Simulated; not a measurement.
# Ca3ZrO3Si2Mn2, r2SCAN +U: a self-consistent calculation at fixed positions

Program: an electronic-structure code (development build), plane waves with its own PAW datasets. The cell is a stack of two films. It was generated, and needn't be a real material.

## Input

Lengths are in Å, energies in eV and positions fractional. Keys for the starting density, mixing and convergence are left out.

```yaml
crystal:
  lattice:
    - [4.067357, 0.032284, -0.003715]
    - [-0.032284, -4.112673, 0.008563]
    - [-0.010527, -0.024265, 11.682356]
  atoms:
    - { symbol: Ca, position: [0.762851, 0.157512, 0.094741] }
    - { symbol: Zr, position: [0.270338, 0.657889, 0.250642] }
    - { symbol: O, position: [0.261067, 0.158514, 0.246633] }
    - { symbol: O, position: [0.769541, 0.662339, 0.25185] }
    - { symbol: O, position: [0.263995, 0.646081, 0.089519] }
    - { symbol: Si, position: [0.721436, 0.127007, 0.466762] }
    - { symbol: Si, position: [0.246597, 0.626776, 0.850441] }
    - { symbol: Ca, position: [0.768382, 0.139525, 0.769749] }
    - { symbol: Ca, position: [0.262166, 0.650249, 0.546152] }
    - { symbol: Mn, position: [0.276405, 0.143905, 0.657611], spin: 4.5 }
    - { symbol: Mn, position: [0.753595, 0.631901, 0.659559], spin: -4.5 }
kpoints:
  mp_grid: { grid: [5, 5, 2], shift: [0.0, 0.0, 0.0] }
magnetization:
  spin_polarized: true
scf:
  occupations: { method: gaussian, width: 0.052 }
hamiltonian:
  pseudopotentials: { kind: paw }
  xc: r2scan
  hubbard:
    projectors: all-electron-ortho-atomic
    sites: [{ species: Mn, l: d, u: 3.02, j: 0.46 }]
basis:
  ecutwfc: 500
```

## Result

- Free energy: -20449.4468 eV per cell, -1859.0406 eV per atom (its zero depends on the PAW datasets)
- Energy extrapolated to zero smearing: -20449.4450 eV per cell
- Valence electrons: 98
- k-points at the start of the run: 26
- Spin: collinear
- Total spin moment of the cell: about 0.0 μB

Electrons near each atom are the smooth valence density's integral over a sphere (radii in Å: Ca 1.40, Zr 1.40, O 0.95, Si 1.40, Mn 1.40). The spheres may overlap, only waves up to 11 Å⁻¹ are summed, and the values aren't ionic charges. The spin moments are the program's own, from other spheres that don't overlap.

| Atom | Electrons | Spin moment, μB |
|---|---|---|
| Ca 1 | 8.23 | 0.00 |
| Zr 2 | 10.76 | 0.00 |
| O 3 | 5.76 | -0.01 |
| O 4 | 5.78 | 0.01 |
| O 5 | 5.70 | 0.00 |
| Si 6 | 2.96 | 0.00 |
| Si 7 | 2.97 | -0.02 |
| Ca 8 | 9.04 | 0.00 |
| Ca 9 | 9.04 | 0.00 |
| Mn 10 | 14.53 | 3.71 |
| Mn 11 | 14.52 | -3.73 |

Long-wave Fourier components of the smooth valence density, as its integral over the cell times exp(-iG·r), in electrons:

| h k l | d, Å | Re | Im |
|---|---|---|---|
| 0 0 1 | 11.682 | -12.4 | 7.18 |
| 0 0 2 | 5.841 | -25.9 | -35.9 |
| 0 1 0 | 4.112 | -3.92 | 4.73 |
| 1 0 0 | 4.067 | -2.39 | -6.03 |
| 0 0 3 | 3.894 | 10.9 | 8.29 |
| 0 1 1 | 3.884 | 10.9 | 0.21 |
| 0 1 -1 | 3.874 | -5.05 | -9.34 |
| 1 0 -1 | 3.843 | 11.3 | 5.32 |
| 1 0 1 | 3.839 | -7.49 | 5.14 |
| 0 1 2 | 3.369 | -0.47 | 4.10 |
| 0 1 -2 | 3.356 | -3.02 | -0.49 |
| 1 0 -2 | 3.340 | 2.96 | -4.80 |
| 1 0 2 | 3.335 | -3.29 | -1.19 |
| 0 0 4 | 2.921 | 1.40 | 0.36 |

This state isn't known to be the ground state.
